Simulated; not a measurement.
# Fe2C2O6, PBE +U: a self-consistent calculation at fixed positions

Program: an electronic-structure code (development build), plane waves with its own PAW datasets. The cell matches entry 9015962 of the Crystallography Open Database, at 0.965 times its volume per atom.

## Input

Lengths are in Å, energies in eV and positions fractional. Keys for the starting density, mixing and convergence are left out.

```yaml
crystal:
  lattice:
    - [2.1560264, 1.24478411, 4.16976691]
    - [-2.1560264, 1.24478411, 4.16976691]
    - [0.0, -2.48956823, 4.16976691]
  atoms:
    - { symbol: Fe, position: [0.0, 0.0, 0.0] }
    - { symbol: Fe, position: [0.5, 0.5, 0.5] }
    - { symbol: C, position: [0.25, 0.25, 0.25] }
    - { symbol: C, position: [0.75, 0.75, 0.75] }
    - { symbol: O, position: [0.5383, 0.9617, 0.25] }
    - { symbol: O, position: [0.25, 0.5383, 0.9617] }
    - { symbol: O, position: [0.9617, 0.25, 0.5383] }
    - { symbol: O, position: [0.4617, 0.0383, 0.75] }
    - { symbol: O, position: [0.75, 0.4617, 0.0383] }
    - { symbol: O, position: [0.0383, 0.75, 0.4617] }
kpoints:
  mp_grid: { grid: [5, 5, 5], shift: [0.0, 0.0, 0.0] }
magnetization:
  spin_polarized: true
scf:
  occupations: { method: cold, width: 0.2221 }
hamiltonian:
  pseudopotentials: { kind: paw }
  xc: pbe
  hubbard:
    projectors: all-electron-ortho-atomic
    sites: [{ species: Fe, l: d, u: 2.56, j: 0.83 }]
basis:
  ecutwfc: 420
```

## Result

- Free energy: -12858.5749 eV per cell, -1285.8575 eV per atom (its zero depends on the PAW datasets)
- Energy extrapolated to zero smearing: -12858.5749 eV per cell
- Valence electrons: 76
- k-points at the start of the run: 63 (the crystal's symmetry wasn't imposed)
- Spin: collinear
- Total spin moment of the cell: about 0.0 μB

Electrons near each atom are the smooth valence density's integral over a sphere (radii in Å: Fe 1.40, C 1.06, O 0.95). The spheres may overlap, only waves up to 11 Å⁻¹ are summed, and the values aren't ionic charges. The spin moments are the program's own, from other spheres that don't overlap.

| Atom | Electrons | Spin moment, μB |
|---|---|---|
| Fe 1 | 17.68 | 0.04 |
| Fe 2 | 17.68 | -0.04 |
| C 3 | 6.57 | 0.00 |
| C 4 | 6.57 | 0.00 |
| O 5 | 6.20 | 0.00 |
| O 6 | 6.20 | 0.00 |
| O 7 | 6.20 | 0.00 |
| O 8 | 6.20 | 0.00 |
| O 9 | 6.20 | 0.00 |
| O 10 | 6.20 | 0.00 |

Long-wave Fourier components of the smooth valence density, as its integral over the cell times exp(-iG·r), in electrons:

| h k l | d, Å | Re | Im |
|---|---|---|---|
| 1 1 0 | 3.206 | 14.5 | 0.00 |
| 0 1 1 | 3.206 | 14.5 | 0.00 |
| 1 0 1 | 3.206 | 14.5 | 0.00 |
| 1 1 2 | 2.398 | 26.8 | 0.00 |
| 1 2 1 | 2.398 | 26.8 | 0.00 |
| 2 1 1 | 2.398 | 26.8 | 0.00 |
| 0 1 -1 | 2.156 | 11.6 | 0.00 |
| 1 0 -1 | 2.156 | 11.6 | 0.00 |
| 1 -1 0 | 2.156 | 11.6 | 0.00 |
| 2 2 2 | 2.085 | -4.22 | 0.00 |
| 0 1 2 | 1.915 | -13.9 | 0.00 |
| 1 0 2 | 1.915 | 13.9 | 0.00 |
| 1 2 0 | 1.915 | -13.9 | 0.00 |
| 2 1 0 | 1.915 | 13.9 | 0.00 |

This state isn't known to be the ground state.
